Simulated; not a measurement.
# Cs2I2Ag2Br2, PBE: a self-consistent calculation at fixed positions

Program: an electronic-structure code (development build), plane waves with its own PAW datasets. The cell is a known structure type with other elements put in, at an estimated volume. It was generated, and needn't be a real material.

## Input

Lengths are in Å, energies in eV and positions fractional. Keys for the starting density, mixing and convergence are left out.

```yaml
crystal:
  lattice:
    - [4.842546, 0.0, 0.0]
    - [2.421273, -7.84914, 0.0]
    - [0.0, 0.0, -7.656353]
  atoms:
    - { symbol: Cs, position: [0.39647, 0.20706, 0.25] }
    - { symbol: Cs, position: [0.60353, 0.79294, 0.75] }
    - { symbol: I, position: [0.29755, 0.4049, 0.75] }
    - { symbol: I, position: [0.70245, 0.5951, 0.25] }
    - { symbol: Ag, position: [0.88317, 0.23366, 0.75] }
    - { symbol: Ag, position: [0.11683, 0.76634, 0.25] }
    - { symbol: Br, position: [0.0, 0.0, 0.5] }
    - { symbol: Br, position: [0.0, 0.0, 0.0] }
kpoints:
  mp_grid: { grid: [4, 3, 3], shift: [0.0, 0.5, 0.5] }
magnetization:
  spin_polarized: false
scf:
  occupations: { method: fermi_dirac, width: 0.0121 }
  lower_state_search: "off"
hamiltonian:
  pseudopotentials: { kind: paw }
  xc: pbe
basis:
  ecutwfc: 420
```

## Result

- Free energy: -47122.7100 eV per cell, -5890.3387 eV per atom (its zero depends on the PAW datasets)
- Energy extrapolated to zero smearing: -47122.7100 eV per cell
- Valence electrons: 104
- k-points at the start of the run: 14
- Spin: not polarised

Electrons near each atom are the smooth valence density's integral over a sphere (radii in Å: Cs 1.40, I 1.40, Ag 1.40, Br 1.40). The spheres may overlap, only waves up to 11 Å⁻¹ are summed, and the values aren't ionic charges.

| Atom | Electrons |
|---|---|
| Cs 1 | 6.70 |
| Cs 2 | 6.70 |
| I 3 | 15.13 |
| I 4 | 15.13 |
| Ag 5 | 18.04 |
| Ag 6 | 18.04 |
| Br 7 | 6.16 |
| Br 8 | 6.16 |

Long-wave Fourier components of the smooth valence density, as its integral over the cell times exp(-iG·r), in electrons:

| h k l | d, Å | Re | Im |
|---|---|---|---|
| 0 1 0 | 7.849 | -5.81 | 0.00 |
| 0 1 1 | 5.481 | 37.2 | 0.00 |
| 0 1 -1 | 5.481 | -37.2 | 0.00 |
| 1 0 0 | 4.627 | 16.7 | 0.00 |
| 1 1 0 | 4.627 | 16.7 | 0.00 |
| 1 0 1 | 3.960 | -1.76 | 0.00 |
| 1 0 -1 | 3.960 | 1.76 | 0.00 |
| 1 1 1 | 3.960 | 1.76 | 0.00 |
| 1 1 -1 | 3.960 | -1.76 | 0.00 |
| 0 2 0 | 3.925 | -19.2 | 0.00 |
| 0 0 2 | 3.828 | -53.9 | 0.00 |
| 1 2 0 | 3.554 | 12.0 | 0.00 |
| 1 -1 0 | 3.554 | 12.0 | 0.00 |
| 0 2 1 | 3.493 | -19.6 | 0.00 |

This state isn't known to be the ground state.
